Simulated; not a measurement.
# Co3B2Ce, PBE with spin-orbit coupling: a self-consistent calculation at fixed positions

Program: an electronic-structure code (development build), plane waves with its own PAW datasets. The cell is strained, with displaced atoms. It was generated, and needn't be a real material.

## Input

Lengths are in Å, energies in eV and positions fractional. Keys for the starting density, mixing and convergence are left out.

```yaml
crystal:
  lattice:
    - [4.96875922, -0.03864311, 0.00624884]
    - [-2.51784549, 4.43512376, 0.01007694]
    - [0.00375103, 0.0091504, 2.98438198]
  atoms:
    - { symbol: Co, position: [0.50450812, 0.0012662, 0.512299] }
    - { symbol: Co, position: [0.51991771, 0.51547652, 0.50283514] }
    - { symbol: Co, position: [0.99806113, 0.51385774, 0.50373343] }
    - { symbol: B, position: [0.32506746, 0.65678625, 0.99824044] }
    - { symbol: B, position: [0.67094929, 0.32309839, 0.01178271] }
    - { symbol: Ce, position: [0.99494125, 0.99549691, 0.01483765] }
kpoints:
  mp_grid: { grid: [4, 4, 6], shift: [0.5, 0.5, 0.5] }
magnetization:
  noncollinear: true
  spin_orbit: true
scf:
  occupations: { method: fermi_dirac }
hamiltonian:
  pseudopotentials: { kind: paw_fr }
  xc: pbe
basis:
  ecutwfc: 420
```

## Result

- Free energy: -22275.3497 eV per cell, -3712.5583 eV per atom (its zero depends on the PAW datasets)
- Energy extrapolated to zero smearing: -22275.2736 eV per cell
- Valence electrons: 69
- k-points at the start of the run: 48
- Spin: spinor wavefunctions, with every site's spin moment under 0.01 μB

Electrons near each atom are the smooth valence density's integral over a sphere (radii in Å: Co 1.39, B 1.15, Ce 1.40). The spheres may overlap, only waves up to 11 Å⁻¹ are summed, and the values aren't ionic charges.

| Atom | Electrons |
|---|---|
| Co 1 | 17.42 |
| Co 2 | 17.40 |
| Co 3 | 17.53 |
| B 4 | 3.03 |
| B 5 | 3.07 |
| Ce 6 | 9.55 |

Long-wave Fourier components of the smooth valence density, as its integral over the cell times exp(-iG·r), in electrons:

| h k l | d, Å | Re | Im |
|---|---|---|---|
| 0 1 0 | 4.415 | -9.13 | 2.68 |
| 1 -1 0 | 4.359 | -9.35 | -1.42 |
| 1 0 0 | 4.302 | -9.02 | 2.63 |
| 0 0 1 | 2.984 | -30.4 | 0.98 |
| 1 -2 0 | 2.550 | -6.49 | 1.12 |
| 1 1 0 | 2.516 | -6.62 | -0.87 |
| 2 -1 0 | 2.484 | -6.23 | -0.05 |
| 0 1 1 | 2.479 | 13.2 | -1.81 |
| 0 1 -1 | 2.466 | 13.3 | -2.12 |
| 1 -1 -1 | 2.463 | 13.2 | 2.44 |
| 1 -1 1 | 2.462 | 13.0 | 0.08 |
| 1 0 1 | 2.458 | 13.2 | -2.83 |
| 1 0 -1 | 2.446 | 13.1 | -0.72 |
| 0 2 0 | 2.208 | 32.1 | -3.93 |

This state isn't known to be the ground state. An open f shell has many self-consistent states, and a run often ends in a higher one.
